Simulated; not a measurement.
# In6Se12Tl6, a composed functional: a self-consistent calculation at fixed positions

Program: an electronic-structure code (development build), plane waves with its own PAW datasets. The cell is a slab in vacuum. It was generated, and needn't be a real material.

## Input

Lengths are in Å, energies in eV and positions fractional. Keys for the starting density, mixing and convergence are left out.

```yaml
crystal:
  lattice:
    - [6.843832, 0.0, 0.0]
    - [3.23613, 6.031251, 0.0]
    - [0.0, 0.0, 32.50039364]
  atoms:
    - { symbol: In, position: [0.324833, 0.133766, 0.37839109] }
    - { symbol: In, position: [0.839325, 0.655974, 0.55331477] }
    - { symbol: In, position: [0.333338, 0.155607, 0.73846471] }
    - { symbol: In, position: [0.834413, 0.646903, 0.37491532] }
    - { symbol: In, position: [0.345414, 0.15921, 0.55662783] }
    - { symbol: In, position: [0.834781, 0.650204, 0.7362186] }
    - { symbol: Se, position: [0.771773, 0.102631, 0.38134694] }
    - { symbol: Se, position: [0.231802, 0.619887, 0.55671853] }
    - { symbol: Se, position: [0.737126, 0.06395, 0.73615781] }
    - { symbol: Se, position: [0.100727, 0.414746, 0.30948352] }
    - { symbol: Se, position: [0.573965, 0.907373, 0.49102397] }
    - { symbol: Se, position: [0.073337, 0.423939, 0.67393247] }
    - { symbol: Se, position: [0.413201, 0.731188, 0.37203334] }
    - { symbol: Se, position: [0.920117, 0.240641, 0.55143522] }
    - { symbol: Se, position: [0.390696, 0.737343, 0.73185729] }
    - { symbol: Se, position: [0.552817, 0.903271, 0.26153529] }
    - { symbol: Se, position: [0.046749, 0.414024, 0.43852648] }
    - { symbol: Se, position: [0.593031, 0.901463, 0.61638263] }
    - { symbol: Tl, position: [0.620588, 0.377938, 0.28834744] }
    - { symbol: Tl, position: [0.069723, 0.914736, 0.46426793] }
    - { symbol: Tl, position: [0.604132, 0.39929, 0.65009676] }
    - { symbol: Tl, position: [0.082612, 0.905897, 0.28210283] }
    - { symbol: Tl, position: [0.586511, 0.408837, 0.46320285] }
    - { symbol: Tl, position: [0.060347, 0.931711, 0.64254395] }
kpoints:
  mp_grid: { grid: [3, 3, 1], shift: [0.5, 0.5, 0.0] }
magnetization:
  spin_polarized: false
scf:
  occupations: { method: fermi_dirac }
  lower_state_search: "off"
hamiltonian:
  pseudopotentials: { kind: paw }
  xc: { exchange: { rpbe: 0.19, rpw86: 0.81 }, correlation: pbe }
efield:
  axis: 3
  dipole_correction: true
basis:
  ecutwfc: 420
```

## Result

- Free energy: -168892.0061 eV per cell, -7037.1669 eV per atom (its zero depends on the PAW datasets)
- Energy extrapolated to zero smearing: -168891.8336 eV per cell
- Valence electrons: 348
- k-points at the start of the run: 5
- Spin: not polarised

Electrons near each atom are the smooth valence density's integral over a sphere (radii in Å: In 1.40, Se 1.40, Tl 1.40). The spheres may overlap, only waves up to 11 Å⁻¹ are summed, and the values aren't ionic charges.

| Atom | Electrons |
|---|---|
| In 1 | 11.33 |
| In 2 | 11.46 |
| In 3 | 11.37 |
| In 4 | 11.37 |
| In 5 | 11.36 |
| In 6 | 11.38 |
| Se 7 | 14.84 |
| Se 8 | 14.92 |
| Se 9 | 14.97 |
| Se 10 | 14.82 |
| Se 11 | 14.91 |
| Se 12 | 14.90 |
| Se 13 | 14.96 |
| Se 14 | 14.94 |
| Se 15 | 14.84 |
| Se 16 | 14.66 |
| Se 17 | 14.92 |
| Se 18 | 14.95 |
| Tl 19 | 11.10 |
| Tl 20 | 11.14 |
| Tl 21 | 11.12 |
| Tl 22 | 11.11 |
| Tl 23 | 11.15 |
| Tl 24 | 11.13 |

Long-wave Fourier components of the smooth valence density, as its integral over the cell times exp(-iG·r), in electrons:

| h k l | d, Å | Re | Im |
|---|---|---|---|
| 0 0 1 | 32.500 | -204 | 13.1 |
| 0 0 2 | 16.250 | -25.1 | 5.34 |
| 0 0 3 | 10.834 | 63.0 | -17.9 |
| 0 0 4 | 8.125 | 27.4 | -8.81 |
| 0 0 5 | 6.500 | -29.1 | 34.9 |
| 0 1 0 | 6.031 | 13.2 | 9.62 |
| 1 0 0 | 6.031 | -4.91 | 10.2 |
| 0 1 1 | 5.930 | -3.12 | 0.07 |
| 0 1 -1 | 5.930 | 2.16 | -1.97 |
| 1 0 1 | 5.929 | -9.12 | -4.18 |
| 1 0 -1 | 5.929 | -5.06 | -4.82 |
| 1 1 0 | 5.873 | -36.1 | -10.2 |
| 1 1 1 | 5.780 | 11.0 | 2.56 |
| 1 1 -1 | 5.780 | 27.5 | 12.5 |

This state isn't known to be the ground state.
